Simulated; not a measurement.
# Ir2O12Ba4Sr2, LDA: a self-consistent calculation at fixed positions

Program: an electronic-structure code (development build), plane waves with its own PAW datasets. The cell is a slab in vacuum. It was generated, and needn't be a real material.

## Input

Lengths are in Å, energies in eV and positions fractional. Keys for the starting density, mixing and convergence are left out.

```yaml
crystal:
  lattice:
    - [8.692129, 0.0, 0.0]
    - [0.007402, 6.120895, 0.0]
    - [0.0, 0.0, 22.28419633]
  atoms:
    - { symbol: Ir, position: [0.620433, 0.872976, 0.39714927] }
    - { symbol: Ir, position: [0.124511, 0.465074, 0.54461464] }
    - { symbol: O, position: [0.108343, 0.594426, 0.46982871] }
    - { symbol: O, position: [0.601824, 0.176168, 0.61721656] }
    - { symbol: O, position: [0.626212, 0.116602, 0.45860743] }
    - { symbol: O, position: [0.102867, 0.681637, 0.59498416] }
    - { symbol: O, position: [0.830819, 0.89632, 0.38704436] }
    - { symbol: O, position: [0.321151, 0.401829, 0.5369918] }
    - { symbol: O, position: [0.602736, 0.679862, 0.46098562] }
    - { symbol: O, position: [0.084286, 0.218835, 0.59698756] }
    - { symbol: O, position: [0.406297, 0.868396, 0.38278344] }
    - { symbol: O, position: [0.878997, 0.445471, 0.53331104] }
    - { symbol: O, position: [0.128964, 0.203039, 0.47379396] }
    - { symbol: O, position: [0.592969, 0.787626, 0.61586205] }
    - { symbol: Ba, position: [0.370787, 0.374174, 0.39513309] }
    - { symbol: Ba, position: [0.845099, 0.94717, 0.5301633] }
    - { symbol: Ba, position: [0.840168, 0.403517, 0.40654456] }
    - { symbol: Ba, position: [0.377251, 0.977274, 0.53464158] }
    - { symbol: Sr, position: [0.113536, 0.878839, 0.39482942] }
    - { symbol: Sr, position: [0.60247, 0.395978, 0.53292427] }
kpoints:
  mp_grid: { grid: [2, 3, 1], shift: [0.5, 0.5, 0.0] }
magnetization:
  spin_polarized: false
scf:
  occupations: { method: fermi_dirac }
hamiltonian:
  pseudopotentials: { kind: paw }
  xc: lda
basis:
  ecutwfc: 420
```

## Result

- Free energy: -59990.3335 eV per cell, -2999.5167 eV per atom (its zero depends on the PAW datasets)
- Energy extrapolated to zero smearing: -59989.9895 eV per cell
- Valence electrons: 166
- k-points at the start of the run: 3
- Spin: not polarised

Electrons near each atom are the smooth valence density's integral over a sphere (radii in Å: Ir 1.40, O 0.95, Ba 1.40, Sr 1.40). The spheres may overlap, only waves up to 11 Å⁻¹ are summed, and the values aren't ionic charges.

| Atom | Electrons |
|---|---|
| Ir 1 | 16.71 |
| Ir 2 | 17.18 |
| O 3 | 5.66 |
| O 4 | 5.30 |
| O 5 | 5.60 |
| O 6 | 5.61 |
| O 7 | 5.66 |
| O 8 | 5.75 |
| O 9 | 5.64 |
| O 10 | 5.44 |
| O 11 | 5.61 |
| O 12 | 5.51 |
| O 13 | 5.50 |
| O 14 | 5.23 |
| Ba 15 | 7.30 |
| Ba 16 | 7.30 |
| Ba 17 | 7.34 |
| Ba 18 | 7.33 |
| Sr 19 | 8.09 |
| Sr 20 | 8.26 |

Long-wave Fourier components of the smooth valence density, as its integral over the cell times exp(-iG·r), in electrons:

| h k l | d, Å | Re | Im |
|---|---|---|---|
| 0 0 1 | 22.284 | -144 | -12.0 |
| 0 0 2 | 11.142 | 90.4 | 15.7 |
| 1 0 0 | 8.692 | -3.90 | 2.39 |
| 1 0 1 | 8.098 | 7.43 | 5.88 |
| 1 0 -1 | 8.098 | -5.12 | -7.14 |
| 0 0 3 | 7.428 | -28.2 | -7.97 |
| 1 0 2 | 6.853 | -6.39 | -15.0 |
| 1 0 -2 | 6.853 | 16.8 | 7.80 |
| 0 1 0 | 6.121 | -1.52 | 3.56 |
| 0 1 1 | 5.902 | 16.8 | -11.7 |
| 0 1 -1 | 5.902 | -6.72 | 10.9 |
| 1 0 3 | 5.647 | 3.98 | 21.2 |
| 1 0 -3 | 5.647 | -25.6 | -5.73 |
| 0 0 4 | 5.571 | -17.3 | -7.04 |

This state isn't known to be the ground state.
